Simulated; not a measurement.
# F6PtSi, PBE: a self-consistent calculation at fixed positions

Program: an electronic-structure code (development build), plane waves with its own PAW datasets. The cell is a known structure type with other elements put in, at an estimated volume. It was generated, and needn't be a real material.

## Input

Lengths are in Å, energies in eV and positions fractional. Keys for the starting density, mixing and convergence are left out.

```yaml
crystal:
  lattice:
    - [0.0, 3.955588, 3.955588]
    - [3.955588, 0.0, 3.955588]
    - [3.955588, 3.955588, 0.0]
  atoms:
    - { symbol: F, position: [0.75, 0.25, 0.25] }
    - { symbol: F, position: [0.25, 0.75, 0.25] }
    - { symbol: F, position: [0.25, 0.75, 0.75] }
    - { symbol: F, position: [0.75, 0.25, 0.75] }
    - { symbol: F, position: [0.25, 0.25, 0.75] }
    - { symbol: F, position: [0.75, 0.75, 0.25] }
    - { symbol: Pt, position: [0.5, 0.5, 0.5] }
    - { symbol: Si, position: [0.0, 0.0, 0.0] }
kpoints:
  mp_grid: { grid: [4, 4, 4], shift: [0.0, 0.0, 0.0] }
magnetization:
  spin_polarized: false
scf:
  occupations: { method: fermi_dirac }
  lower_state_search: "off"
hamiltonian:
  pseudopotentials: { kind: paw }
  xc: pbe
basis:
  ecutwfc: 420
```

## Result

- Free energy: -18005.5539 eV per cell, -2250.6942 eV per atom (its zero depends on the PAW datasets)
- Energy extrapolated to zero smearing: -18005.5231 eV per cell
- Valence electrons: 64
- k-points at the start of the run: 8
- Spin: not polarised

Electrons near each atom are the smooth valence density's integral over a sphere (radii in Å: F 0.96, Pt 1.40, Si 1.40). The spheres may overlap, only waves up to 11 Å⁻¹ are summed, and the values aren't ionic charges.

| Atom | Electrons |
|---|---|
| F 1 | 6.73 |
| F 2 | 6.73 |
| F 3 | 6.73 |
| F 4 | 6.73 |
| F 5 | 6.73 |
| F 6 | 6.73 |
| Pt 7 | 17.37 |
| Si 8 | 3.57 |

Long-wave Fourier components of the smooth valence density, as its integral over the cell times exp(-iG·r), in electrons:

| h k l | d, Å | Re | Im |
|---|---|---|---|
| 0 0 1 | 4.567 | -12.0 | 0.00 |
| 0 1 0 | 4.567 | -12.0 | 0.00 |
| 1 0 0 | 4.567 | -12.0 | 0.00 |
| 1 1 1 | 4.567 | -12.0 | 0.00 |
| 0 1 1 | 3.956 | 26.6 | 0.00 |
| 1 0 1 | 3.956 | 26.6 | 0.00 |
| 1 1 0 | 3.956 | 26.6 | 0.00 |
| 0 1 -1 | 2.797 | 0.17 | 0.00 |
| 1 0 -1 | 2.797 | 0.17 | 0.00 |
| 1 1 2 | 2.797 | 0.17 | 0.00 |
| 1 2 1 | 2.797 | 0.17 | 0.00 |
| 1 -1 0 | 2.797 | 0.17 | 0.00 |
| 2 1 1 | 2.797 | 0.17 | 0.00 |
| 0 1 2 | 2.385 | -8.07 | 0.00 |

This state isn't known to be the ground state.
